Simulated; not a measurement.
# Ti2Mn4O8, PBE +U: a self-consistent calculation at fixed positions

Program: an electronic-structure code (development build), plane waves with its own PAW datasets. The cell matches entry 9005232 of the Crystallography Open Database, at 1.018 times its volume per atom.

## Input

Lengths are in Å, energies in eV and positions fractional. Keys for the starting density, mixing and convergence are left out.

```yaml
crystal:
  lattice:
    - [0.0, 4.36504951, 4.36504951]
    - [4.36504951, 0.0, 4.36504951]
    - [4.36504951, 4.36504951, 0.0]
  atoms:
    - { symbol: Ti, position: [0.125, 0.125, 0.125] }
    - { symbol: Ti, position: [0.875, 0.875, 0.875] }
    - { symbol: Mn, position: [0.5, 0.5, 0.5] }
    - { symbol: Mn, position: [0.0, 0.5, 0.5] }
    - { symbol: Mn, position: [0.5, 0.5, 0.0] }
    - { symbol: Mn, position: [0.5, 0.0, 0.5] }
    - { symbol: O, position: [0.2611, 0.2611, 0.2611] }
    - { symbol: O, position: [0.2833, 0.7389, 0.7389] }
    - { symbol: O, position: [0.2611, 0.2611, 0.7167] }
    - { symbol: O, position: [0.7389, 0.2833, 0.7389] }
    - { symbol: O, position: [0.7167, 0.2611, 0.2611] }
    - { symbol: O, position: [0.7389, 0.7389, 0.7389] }
    - { symbol: O, position: [0.2611, 0.7167, 0.2611] }
    - { symbol: O, position: [0.7389, 0.7389, 0.2833] }
kpoints:
  mp_grid: { grid: [4, 4, 4], shift: [0.0, 0.0, 0.0] }
magnetization:
  spin_polarized: true
scf:
  occupations: { method: fermi_dirac }
hamiltonian:
  pseudopotentials: { kind: paw }
  xc: pbe
  hubbard:
    projectors: all-electron-ortho-atomic
    sites:
      - { species: Mn, l: d, u_eff: 6.68 }
      - { species: Ti, l: d, u_eff: 6.57 }
basis:
  ecutwfc: 420
```

## Result

- Free energy: -25124.8669 eV per cell, -1794.6334 eV per atom (its zero depends on the PAW datasets)
- Energy extrapolated to zero smearing: -25124.7828 eV per cell
- Valence electrons: 132
- k-points at the start of the run: 36 (the crystal's symmetry wasn't imposed)
- Spin: collinear
- Total spin moment of the cell: about 20.0 μB

Electrons near each atom are the smooth valence density's integral over a sphere (radii in Å: Ti 1.40, Mn 1.40, O 0.95). The spheres may overlap, only waves up to 11 Å⁻¹ are summed, and the values aren't ionic charges. The spin moments are the program's own, from other spheres that don't overlap.

| Atom | Electrons | Spin moment, μB |
|---|---|---|
| Ti 1 | 10.86 | 0.82 |
| Ti 2 | 10.86 | 0.82 |
| Mn 3 | 14.50 | 4.04 |
| Mn 4 | 14.50 | 4.04 |
| Mn 5 | 14.50 | 4.04 |
| Mn 6 | 14.50 | 4.04 |
| O 7 | 5.73 | -0.10 |
| O 8 | 5.73 | -0.10 |
| O 9 | 5.73 | -0.10 |
| O 10 | 5.73 | -0.10 |
| O 11 | 5.73 | -0.10 |
| O 12 | 5.73 | -0.10 |
| O 13 | 5.73 | -0.10 |
| O 14 | 5.73 | -0.10 |

Long-wave Fourier components of the smooth valence density, as its integral over the cell times exp(-iG·r), in electrons:

| h k l | d, Å | Re | Im |
|---|---|---|---|
| 0 0 1 | 5.040 | -16.7 | 0.00 |
| 0 1 0 | 5.040 | -16.7 | 0.00 |
| 1 0 0 | 5.040 | -16.7 | 0.00 |
| 1 1 1 | 5.040 | 16.7 | 0.00 |
| 1 2 1 | 3.087 | -15.3 | 0.00 |
| 2 1 1 | 3.087 | -15.1 | 0.00 |
| 0 1 -1 | 3.087 | 15.1 | 0.00 |
| 1 0 -1 | 3.087 | 15.3 | 0.00 |
| 1 1 2 | 3.087 | -15.3 | 0.00 |
| 1 -1 0 | 3.087 | 15.3 | 0.00 |
| 0 1 2 | 2.632 | -27.2 | 0.00 |
| 0 2 1 | 2.632 | -27.2 | 0.00 |
| 1 0 2 | 2.632 | -27.0 | 0.00 |
| 1 2 2 | 2.632 | -27.2 | 0.00 |

This state isn't known to be the ground state.
